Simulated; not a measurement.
# F12K2Nb2, r2SCAN: a self-consistent calculation at fixed positions

Program: an electronic-structure code (development build), plane waves with its own PAW datasets. The cell is a slab in vacuum. It was generated, and needn't be a real material.

## Input

Lengths are in Å, energies in eV and positions fractional. Keys for the starting density, mixing and convergence are left out.

```yaml
crystal:
  lattice:
    - [5.252112, 0.0, 0.0]
    - [-0.002118, -5.15485, 0.0]
    - [0.0, 0.0, 25.49920563]
  atoms:
    - { symbol: F, position: [0.2884, 0.831555, 0.47450774] }
    - { symbol: F, position: [0.135945, 0.274183, 0.39129075] }
    - { symbol: F, position: [0.728381, 0.110159, 0.47297568] }
    - { symbol: F, position: [0.877795, 0.713057, 0.38780177] }
    - { symbol: F, position: [0.746093, 0.829426, 0.66665628] }
    - { symbol: F, position: [0.909505, 0.232999, 0.57751104] }
    - { symbol: F, position: [0.321333, 0.068363, 0.66049801] }
    - { symbol: F, position: [0.143935, 0.692235, 0.5803314] }
    - { symbol: F, position: [0.317947, 0.23738, 0.52743545] }
    - { symbol: F, position: [0.698432, 0.299075, 0.33587741] }
    - { symbol: F, position: [0.732567, 0.662233, 0.52761483] }
    - { symbol: F, position: [0.309507, 0.706508, 0.33334372] }
    - { symbol: K, position: [0.50479, 0.480391, 0.43087795] }
    - { symbol: K, position: [0.526669, 0.43866, 0.62294239] }
    - { symbol: Nb, position: [0.030231, 0.964527, 0.52964127], spin: 0.12 }
    - { symbol: Nb, position: [0.007942, 0.987104, 0.33583535], spin: -0.12 }
kpoints:
  mp_grid: { grid: [4, 4, 1], shift: [0.0, 0.0, 0.0] }
magnetization:
  spin_polarized: true
scf:
  occupations: { method: fermi_dirac }
hamiltonian:
  pseudopotentials: { kind: paw }
  xc: r2scan
efield:
  axis: 3
  dipole_correction: true
basis:
  ecutwfc: 500
```

## Result

- Free energy: -21932.9298 eV per cell, -1370.8081 eV per atom (its zero depends on the PAW datasets)
- Energy extrapolated to zero smearing: -21932.8657 eV per cell
- Valence electrons: 128
- k-points at the start of the run: 10
- Spin: collinear
- Total spin moment of the cell: about -2.8 μB

Electrons near each atom are the smooth valence density's integral over a sphere (radii in Å: F 0.96, K 1.40, Nb 1.40). The spheres may overlap, only waves up to 11 Å⁻¹ are summed, and the values aren't ionic charges. The spin moments are the program's own, from other spheres that don't overlap.

| Atom | Electrons | Spin moment, μB |
|---|---|---|
| F 1 | 6.68 | 0.00 |
| F 2 | 6.64 | -0.01 |
| F 3 | 6.64 | 0.00 |
| F 4 | 6.64 | -0.01 |
| F 5 | 6.40 | -0.70 |
| F 6 | 6.70 | 0.00 |
| F 7 | 6.44 | -0.63 |
| F 8 | 6.67 | 0.00 |
| F 9 | 6.68 | 0.00 |
| F 10 | 6.63 | 0.03 |
| F 11 | 6.65 | 0.00 |
| F 12 | 6.64 | 0.02 |
| K 13 | 7.88 | 0.00 |
| K 14 | 7.86 | 0.00 |
| Nb 15 | 11.02 | 0.00 |
| Nb 16 | 10.78 | -0.68 |

Long-wave Fourier components of the smooth valence density, as its integral over the cell times exp(-iG·r), in electrons:

| h k l | d, Å | Re | Im |
|---|---|---|---|
| 0 0 1 | 25.499 | -98.5 | -8.33 |
| 0 0 2 | 12.750 | 34.6 | 6.16 |
| 0 0 3 | 8.500 | 14.0 | 5.81 |
| 0 0 4 | 6.375 | -18.5 | -17.0 |
| 1 0 0 | 5.252 | 10.1 | -1.38 |
| 0 1 0 | 5.155 | 11.8 | 2.47 |
| 1 0 1 | 5.144 | -9.02 | -6.63 |
| 1 0 -1 | 5.144 | -7.59 | 10.1 |
| 0 0 5 | 5.100 | -6.72 | 18.4 |
| 0 1 1 | 5.053 | -8.02 | 0.79 |
| 0 1 -1 | 5.053 | -7.32 | -3.02 |
| 1 0 2 | 4.856 | 4.00 | 4.24 |
| 1 0 -2 | 4.856 | 4.35 | -8.66 |
| 0 1 2 | 4.779 | 0.79 | -3.59 |

This state isn't known to be the ground state.
